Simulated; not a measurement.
# PrC3O3, PBE: a self-consistent calculation at fixed positions

Program: an electronic-structure code (development build), plane waves with its own PAW datasets. The system is an isolated atom, molecule or cluster in a periodic box.

## Input

Lengths are in Å, energies in eV and positions fractional. Keys for the starting density, mixing and convergence are left out.

```yaml
crystal:
  lattice:
    - [15.385439, 0.0, 0.0]
    - [0.0, 15.385439, 0.0]
    - [0.0, 0.0, 15.385439]
  atoms:
    - { symbol: Pr, position: [0.5, 0.5, 0.5], spin: 2 }
    - { symbol: C, position: [0.66614009, 0.5, 0.568253142] }
    - { symbol: O, position: [0.73527913, 0.5, 0.596656622] }
    - { symbol: C, position: [0.416929955, 0.643881539, 0.568253142] }
    - { symbol: O, position: [0.382360435, 0.703757703, 0.596656622] }
    - { symbol: C, position: [0.416929955, 0.356118461, 0.568253142] }
    - { symbol: O, position: [0.382360435, 0.296242297, 0.596656622] }
kpoints:
  mp_grid: { grid: [1, 1, 1], shift: [0.0, 0.0, 0.0] }
magnetization:
  spin_polarized: true
scf:
  occupations: { method: fermi_dirac, width: 0.0116 }
hamiltonian:
  pseudopotentials: { kind: paw }
  xc: pbe
basis:
  ecutwfc: 420
```

## Result

- Free energy: -9383.5100 eV per cell, -1340.5014 eV per atom (its zero depends on the PAW datasets)
- Energy extrapolated to zero smearing: -9383.5100 eV per cell
- Valence electrons: 43
- k-points at the start of the run: 1
- Spin: collinear
- Total spin moment of the cell: about 5.0 μB

Electrons near each atom are the smooth valence density's integral over a sphere (radii in Å: Pr 1.40, C 1.06, O 0.95). The spheres may overlap, only waves up to 11 Å⁻¹ are summed, and the values aren't ionic charges. The spin moments are the program's own, from other spheres that don't overlap.

| Atom | Electrons | Spin moment, μB |
|---|---|---|
| Pr 1 | 10.50 | 2.75 |
| C 2 | 4.72 | 0.04 |
| O 3 | 5.97 | 0.06 |
| C 4 | 4.72 | 0.04 |
| O 5 | 5.97 | 0.06 |
| C 6 | 4.72 | 0.04 |
| O 7 | 5.97 | 0.06 |

Long-wave Fourier components of the smooth valence density, as its integral over the cell times exp(-iG·r), in electrons:

| h k l | d, Å | Re | Im |
|---|---|---|---|
| 0 0 1 | 15.385 | -37.7 | 15.4 |
| 0 1 0 | 15.385 | -30.4 | 0.00 |
| 1 0 0 | 15.385 | -30.4 | -2.64 |
| 0 1 1 | 10.879 | 27.2 | -9.04 |
| 0 1 -1 | 10.879 | 27.2 | 9.04 |
| 1 0 1 | 10.879 | 28.6 | -6.85 |
| 1 0 -1 | 10.879 | 25.8 | 11.2 |
| 1 1 0 | 10.879 | 20.8 | -4.58 |
| 1 -1 0 | 10.879 | 20.8 | -4.58 |
| 1 1 1 | 8.883 | -16.8 | 8.07 |
| 1 1 -1 | 8.883 | -21.6 | -0.52 |
| 1 -1 1 | 8.883 | -16.8 | 8.07 |
| 1 -1 -1 | 8.883 | -21.6 | -0.52 |
| 0 0 2 | 7.693 | 24.3 | -24.8 |

This state isn't known to be the ground state.
